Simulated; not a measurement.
# Pb2Ti2O6, PBE +U: a self-consistent calculation at fixed positions

Program: an electronic-structure code (development build), plane waves with its own PAW datasets. The cell matches entry 2107529 of the Crystallography Open Database, at 0.970 times its volume per atom.

## Input

Lengths are in Å, energies in eV and positions fractional. Keys for the starting density, mixing and convergence are left out.

```yaml
crystal:
  lattice:
    - [3.92368286, 0.0, 3.92368286]
    - [0.0, 3.92368286, 0.0]
    - [3.92368286, 0.0, -3.92368286]
  atoms:
    - { symbol: Pb, position: [0.0, 0.0, 0.0] }
    - { symbol: Pb, position: [0.5, 0.0, 0.5] }
    - { symbol: Ti, position: [0.0, 0.5, 0.5] }
    - { symbol: Ti, position: [0.5, 0.5, 0.0] }
    - { symbol: O, position: [0.25, 0.5, 0.75] }
    - { symbol: O, position: [0.75, 0.5, 0.25] }
    - { symbol: O, position: [0.0, 0.0, 0.5] }
    - { symbol: O, position: [0.5, 0.0, 0.0] }
    - { symbol: O, position: [0.25, 0.5, 0.25] }
    - { symbol: O, position: [0.75, 0.5, 0.75] }
kpoints:
  mp_grid: { grid: [3, 5, 3], shift: [0.5, 0.0, 0.5] }
magnetization:
  spin_polarized: true
scf:
  occupations: { method: fermi_dirac }
hamiltonian:
  pseudopotentials: { kind: paw }
  xc: pbe
  hubbard:
    projectors: all-electron-ortho-atomic
    sites: [{ species: Ti, l: d, u_eff: 3.54 }]
basis:
  ecutwfc: 420
```

## Result

- Free energy: -32218.5504 eV per cell, -3221.8550 eV per atom (its zero depends on the PAW datasets)
- Energy extrapolated to zero smearing: -32218.5504 eV per cell
- Valence electrons: 88
- k-points at the start of the run: 9
- Spin: collinear, with every site's spin moment under 0.01 μB

Electrons near each atom are the smooth valence density's integral over a sphere (radii in Å: Pb 1.40, Ti 1.40, O 0.95). The spheres may overlap, only waves up to 11 Å⁻¹ are summed, and the values aren't ionic charges.

| Atom | Electrons |
|---|---|
| Pb 1 | 11.80 |
| Pb 2 | 11.80 |
| Ti 3 | 11.88 |
| Ti 4 | 11.88 |
| O 5 | 5.72 |
| O 6 | 5.72 |
| O 7 | 5.72 |
| O 8 | 5.72 |
| O 9 | 5.72 |
| O 10 | 5.72 |

Long-wave Fourier components of the smooth valence density, as its integral over the cell times exp(-iG·r), in electrons:

| h k l | d, Å | Re | Im |
|---|---|---|---|
| 0 1 0 | 3.924 | -8.60 | 0.00 |
| 1 0 1 | 3.924 | -8.61 | 0.00 |
| 1 0 -1 | 3.924 | -8.61 | 0.00 |
| 0 0 2 | 2.775 | 18.5 | 0.00 |
| 1 1 1 | 2.775 | 18.5 | 0.00 |
| 1 1 -1 | 2.775 | 18.5 | 0.00 |
| 1 -1 1 | 2.775 | 18.5 | 0.00 |
| 1 -1 -1 | 2.775 | 18.5 | 0.00 |
| 2 0 0 | 2.775 | 18.5 | 0.00 |
| 0 1 2 | 2.265 | 20.9 | 0.00 |
| 0 1 -2 | 2.265 | 20.9 | 0.00 |
| 2 1 0 | 2.265 | 20.9 | 0.00 |
| 2 -1 0 | 2.265 | 20.9 | 0.00 |
| 0 2 0 | 1.962 | 35.3 | 0.00 |

This state isn't known to be the ground state.
